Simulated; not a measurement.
# Re2O2Br2, a composed functional: a self-consistent calculation at fixed positions

Program: an electronic-structure code (development build), plane waves with its own PAW datasets. The cell is a known structure type with other elements put in, at an estimated volume. It was generated, and needn't be a real material.

## Input

Lengths are in Å, energies in eV and positions fractional. Keys for the starting density, mixing and convergence are left out.

```yaml
crystal:
  lattice:
    - [3.946926, 0.0, 0.0]
    - [0.0, 3.302217, 0.0]
    - [0.0, 0.0, 8.541627]
  atoms:
    - { symbol: Re, position: [0.25, 0.25, 0.102], spin: 2.0 }
    - { symbol: Re, position: [0.75, 0.75, 0.898], spin: 2.0 }
    - { symbol: O, position: [0.25, 0.75, 0.965] }
    - { symbol: O, position: [0.75, 0.25, 0.035] }
    - { symbol: Br, position: [0.25, 0.75, 0.32] }
    - { symbol: Br, position: [0.75, 0.25, 0.68] }
kpoints:
  mp_grid: { grid: [5, 5, 2], shift: [0, 0, 0] }
magnetization:
  spin_polarized: true
scf:
  occupations: { method: fermi_dirac, width: 0.0467 }
hamiltonian:
  pseudopotentials: { kind: paw }
  xc: { exchange: pbe, correlation: pbe, exx: { coeff: 0.128 } }
basis:
  ecutwfc: 420
```

## Result

- Free energy: -28432.9438 eV per cell, -4738.8240 eV per atom (its zero depends on the PAW datasets)
- Energy extrapolated to zero smearing: -28432.9418 eV per cell
- Valence electrons: 56
- k-points at the start of the run: 18
- Spin: collinear
- Total spin moment of the cell: about 3.9 μB

Electrons near each atom are the smooth valence density's integral over a sphere (radii in Å: Re 1.40, O 0.95, Br 1.40). The spheres may overlap, only waves up to 11 Å⁻¹ are summed, and the values aren't ionic charges. The spin moments are the program's own, from other spheres that don't overlap.

| Atom | Electrons | Spin moment, μB |
|---|---|---|
| Re 1 | 14.01 | 1.01 |
| Re 2 | 14.01 | 1.01 |
| O 3 | 5.89 | 0.07 |
| O 4 | 5.89 | 0.07 |
| Br 5 | 6.25 | 0.07 |
| Br 6 | 6.25 | 0.07 |

Long-wave Fourier components of the smooth valence density, as its integral over the cell times exp(-iG·r), in electrons:

| h k l | d, Å | Re | Im |
|---|---|---|---|
| 0 0 1 | 8.542 | 27.9 | 0.00 |
| 0 0 2 | 4.271 | 9.62 | 0.00 |
| 1 0 1 | 3.583 | -16.1 | 0.00 |
| 1 0 -1 | 3.583 | 16.1 | 0.00 |
| 0 1 1 | 3.080 | -6.61 | 0.00 |
| 0 1 -1 | 3.080 | 6.61 | 0.00 |
| 1 0 2 | 2.899 | -7.48 | 0.00 |
| 1 0 -2 | 2.899 | 7.48 | 0.00 |
| 0 0 3 | 2.847 | 6.38 | 0.00 |
| 0 1 2 | 2.612 | -20.1 | 0.00 |
| 0 1 -2 | 2.612 | 20.1 | 0.00 |
| 1 1 0 | 2.533 | -1.83 | 0.00 |
| 1 -1 0 | 2.533 | 1.83 | 0.00 |
| 1 1 1 | 2.428 | -4.29 | 0.00 |

This state isn't known to be the ground state.
